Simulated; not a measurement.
# LuCu5, PBEsol: a self-consistent calculation at fixed positions

Program: an electronic-structure code (development build), plane waves with its own PAW datasets. The cell is a known structure type with other elements put in, at an estimated volume. It was generated, and needn't be a real material.

## Input

Lengths are in Å, energies in eV and positions fractional. Keys for the starting density, mixing and convergence are left out.

```yaml
crystal:
  lattice:
    - [2.508678, 4.345154, 0.0]
    - [-2.508678, 4.345154, 0.0]
    - [0.0, 0.0, 4.05324]
  atoms:
    - { symbol: Lu, position: [0.0, 0.0, 0.0] }
    - { symbol: Cu, position: [0.3333, 0.3334, 0.0] }
    - { symbol: Cu, position: [0.6666, 0.6667, 0.0] }
    - { symbol: Cu, position: [0.5, 0.5, 0.5] }
    - { symbol: Cu, position: [0.5, 0.0, 0.5] }
    - { symbol: Cu, position: [0.0, 0.5, 0.5] }
kpoints:
  mp_grid: { grid: [4, 4, 5], shift: [0.0, 0.0, 0.5] }
magnetization:
  spin_polarized: false
scf:
  occupations: { method: fermi_dirac, width: 0.0326 }
  lower_state_search: "off"
hamiltonian:
  pseudopotentials: { kind: paw }
  xc: pbesol
basis:
  ecutwfc: 420
```

## Result

- Free energy: -47556.1704 eV per cell, -7926.0284 eV per atom (its zero depends on the PAW datasets)
- Energy extrapolated to zero smearing: -47556.1619 eV per cell
- Valence electrons: 120
- k-points at the start of the run: 21
- Spin: not polarised

Electrons near each atom are the smooth valence density's integral over a sphere (radii in Å: Lu 1.40, Cu 1.40). The spheres may overlap, only waves up to 11 Å⁻¹ are summed, and the values aren't ionic charges.

| Atom | Electrons |
|---|---|
| Lu 1 | 22.78 |
| Cu 2 | 18.76 |
| Cu 3 | 18.76 |
| Cu 4 | 18.84 |
| Cu 5 | 18.84 |
| Cu 6 | 18.84 |

Long-wave Fourier components of the smooth valence density, as the integral over the cell of the density times exp(-iG·r), in electrons:

| h k l | d, Å | Re | Im |
|---|---|---|---|
| 0 1 0 | 4.345 | -12.8 | 0.01 |
| 1 0 0 | 4.345 | -12.8 | -0.01 |
| 1 1 0 | 4.345 | -12.8 | 0.00 |
| 0 0 1 | 4.053 | 3.59 | 0.00 |
| 0 1 1 | 2.964 | 17.0 | 0.00 |
| 0 1 -1 | 2.964 | 17.0 | 0.00 |
| 1 0 1 | 2.964 | 17.0 | 0.00 |
| 1 0 -1 | 2.964 | 17.0 | 0.00 |
| 1 1 1 | 2.964 | 17.0 | 0.00 |
| 1 1 -1 | 2.964 | 17.0 | 0.00 |
| 1 -1 0 | 2.509 | 28.4 | 0.02 |
| 1 2 0 | 2.509 | 28.4 | -0.01 |
| 2 1 0 | 2.509 | 28.4 | 0.01 |
| 0 2 0 | 2.173 | 37.7 | 0.01 |

This state isn't known to be the ground state.
